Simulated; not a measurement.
# Ru4Tb4Ge4, r2SCAN: a self-consistent calculation at fixed positions

Program: an electronic-structure code (development build), plane waves with its own PAW datasets. The cell is a known structure type with other elements put in, at an estimated volume. It was generated, and needn't be a real material.

## Input

Lengths are in Å, energies in eV and positions fractional. Keys for the starting density, mixing and convergence are left out.

```yaml
crystal:
  lattice:
    - [6.951245, 0.0, 0.0]
    - [0.0, 4.3331, 0.0]
    - [0.0, 0.0, 7.269663]
  atoms:
    - { symbol: Ru, position: [0.34547, 0.25, 0.43771] }
    - { symbol: Ru, position: [0.15453, 0.75, 0.93771] }
    - { symbol: Ru, position: [0.84547, 0.25, 0.06229] }
    - { symbol: Ru, position: [0.65453, 0.75, 0.56229] }
    - { symbol: Tb, position: [0.00745, 0.25, 0.6919] }
    - { symbol: Tb, position: [0.49255, 0.75, 0.1919] }
    - { symbol: Tb, position: [0.50745, 0.25, 0.8081] }
    - { symbol: Tb, position: [0.99255, 0.75, 0.3081] }
    - { symbol: Ge, position: [0.20722, 0.25, 0.10653] }
    - { symbol: Ge, position: [0.29278, 0.75, 0.60653] }
    - { symbol: Ge, position: [0.70722, 0.25, 0.39347] }
    - { symbol: Ge, position: [0.79278, 0.75, 0.89347] }
kpoints:
  mp_grid: { grid: [3, 4, 3], shift: [0.5, 0.0, 0.0] }
magnetization:
  spin_polarized: false
scf:
  occupations: { method: cold, width: 0.0402 }
hamiltonian:
  pseudopotentials: { kind: paw }
  xc: r2scan
basis:
  ecutwfc: 500
```

## Result

- Free energy: -80587.9136 eV per cell, -6715.6595 eV per atom (its zero depends on the PAW datasets)
- Energy extrapolated to zero smearing: -80587.9149 eV per cell
- Valence electrons: 196
- k-points at the start of the run: 19 (the crystal's symmetry wasn't imposed)
- Spin: not polarised

Electrons near each atom are the smooth valence density's integral over a sphere (radii in Å: Ru 1.40, Tb 1.40, Ge 1.40). The spheres may overlap, only waves up to 11 Å⁻¹ are summed, and the values aren't ionic charges.

| Atom | Electrons |
|---|---|
| Ru 1 | 15.35 |
| Ru 2 | 15.35 |
| Ru 3 | 15.35 |
| Ru 4 | 15.35 |
| Tb 5 | 16.92 |
| Tb 6 | 16.92 |
| Tb 7 | 16.92 |
| Tb 8 | 16.92 |
| Ge 9 | 13.37 |
| Ge 10 | 13.37 |
| Ge 11 | 13.37 |
| Ge 12 | 13.37 |

Long-wave Fourier components of the smooth valence density, as its integral over the cell times exp(-iG·r), in electrons:

| h k l | d, Å | Re | Im |
|---|---|---|---|
| 1 0 1 | 5.024 | 15.7 | 0.00 |
| 1 0 -1 | 5.024 | 15.7 | 0.00 |
| 0 1 1 | 3.722 | 5.65 | 0.00 |
| 0 1 -1 | 3.722 | -5.65 | 0.00 |
| 0 0 2 | 3.635 | 2.44 | 0.00 |
| 2 0 0 | 3.476 | -1.00 | 0.00 |
| 1 1 1 | 3.281 | 2.08 | -0.01 |
| 1 1 -1 | 3.281 | 2.08 | -0.01 |
| 1 -1 1 | 3.281 | -2.08 | -0.01 |
| 1 -1 -1 | 3.281 | -2.08 | -0.01 |
| 1 0 2 | 3.221 | -15.4 | 0.00 |
| 1 0 -2 | 3.221 | 15.4 | 0.00 |
| 2 0 1 | 3.136 | 5.86 | 0.00 |
| 2 0 -1 | 3.136 | -5.86 | 0.00 |

This state isn't known to be the ground state.
